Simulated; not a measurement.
# Hg2P2O7Li2, a composed functional: a self-consistent calculation at fixed positions

Program: an electronic-structure code (development build), plane waves with its own PAW datasets. The cell is a crystal's, with a point defect. It was generated, and needn't be a real material.

## Input

Lengths are in Å, energies in eV and positions fractional. Keys for the starting density, mixing and convergence are left out.

```yaml
crystal:
  lattice:
    - [4.476633, 0.002362, 0.012183]
    - [0.002362, 4.471001, -0.0142]
    - [0.021349, -0.024883, 7.868327]
  atoms:
    - { symbol: Hg, position: [0.506127, 0.004332, 0.157762] }
    - { symbol: Hg, position: [0.986605, 0.497691, 0.83164] }
    - { symbol: P, position: [0.002811, 0.489286, 0.259104] }
    - { symbol: P, position: [0.490091, 0.99829, 0.747383] }
    - { symbol: O, position: [0.170147, 0.322385, 0.140049] }
    - { symbol: O, position: [0.31192, 0.828035, 0.853879] }
    - { symbol: O, position: [0.824052, 0.683998, 0.138844] }
    - { symbol: O, position: [0.196644, 0.692057, 0.355651] }
    - { symbol: O, position: [0.697574, 0.802484, 0.630536] }
    - { symbol: O, position: [0.818953, 0.295613, 0.368667] }
    - { symbol: O, position: [0.29616, 0.186133, 0.634091] }
    - { symbol: Li, position: [0.503842, 0.508154, 0.49722] }
    - { symbol: Li, position: [0.998569, 0.008444, 0.501747] }
kpoints:
  mp_grid: { grid: [4, 4, 3], shift: [0.0, 0.0, 0.0] }
magnetization:
  spin_polarized: false
scf:
  occupations: { method: fermi_dirac }
  lower_state_search: "off"
hamiltonian:
  pseudopotentials: { kind: paw }
  xc:
    exchange: { pbe: { weight: 1.0, kappa: 1.054, mu: 0.2711 } }
    correlation: lyp
basis:
  ecutwfc: 420
```

## Result

- Free energy: -33743.6344 eV per cell, -2595.6642 eV per atom (its zero depends on the PAW datasets)
- Energy extrapolated to zero smearing: -33743.6336 eV per cell
- Valence electrons: 98
- k-points at the start of the run: 26
- Spin: not polarised

Electrons near each atom are the smooth valence density's integral over a sphere (radii in Å: Hg 1.40, P 1.39, O 0.95, Li 1.40). The spheres may overlap, only waves up to 11 Å⁻¹ are summed, and the values aren't ionic charges.

| Atom | Electrons |
|---|---|
| Hg 1 | 18.60 |
| Hg 2 | 18.49 |
| P 3 | 11.48 |
| P 4 | 9.31 |
| O 5 | 6.10 |
| O 6 | 6.10 |
| O 7 | 5.97 |
| O 8 | 6.03 |
| O 9 | 5.90 |
| O 10 | 6.02 |
| O 11 | 5.96 |
| Li 12 | 3.66 |
| Li 13 | 3.98 |

Long-wave Fourier components of the smooth valence density, as its integral over the cell times exp(-iG·r), in electrons:

| h k l | d, Å | Re | Im |
|---|---|---|---|
| 0 0 1 | 7.868 | 9.05 | -3.84 |
| 1 0 0 | 4.477 | 3.68 | -3.17 |
| 0 1 0 | 4.471 | -1.58 | 3.83 |
| 0 0 2 | 3.934 | -20.1 | -5.80 |
| 1 0 1 | 3.900 | 3.37 | 7.89 |
| 0 1 -1 | 3.898 | 2.85 | 12.6 |
| 1 0 -1 | 3.882 | -2.36 | -12.0 |
| 0 1 1 | 3.877 | -4.31 | -7.22 |
| 1 1 0 | 3.165 | -33.9 | -5.03 |
| 1 -1 0 | 3.162 | -26.7 | -0.07 |
| 1 0 2 | 2.963 | 1.57 | 23.6 |
| 0 1 -2 | 2.963 | 5.20 | 21.3 |
| 1 0 -2 | 2.947 | -5.51 | -20.7 |
| 0 1 2 | 2.944 | -1.70 | -23.4 |

This state isn't known to be the ground state.
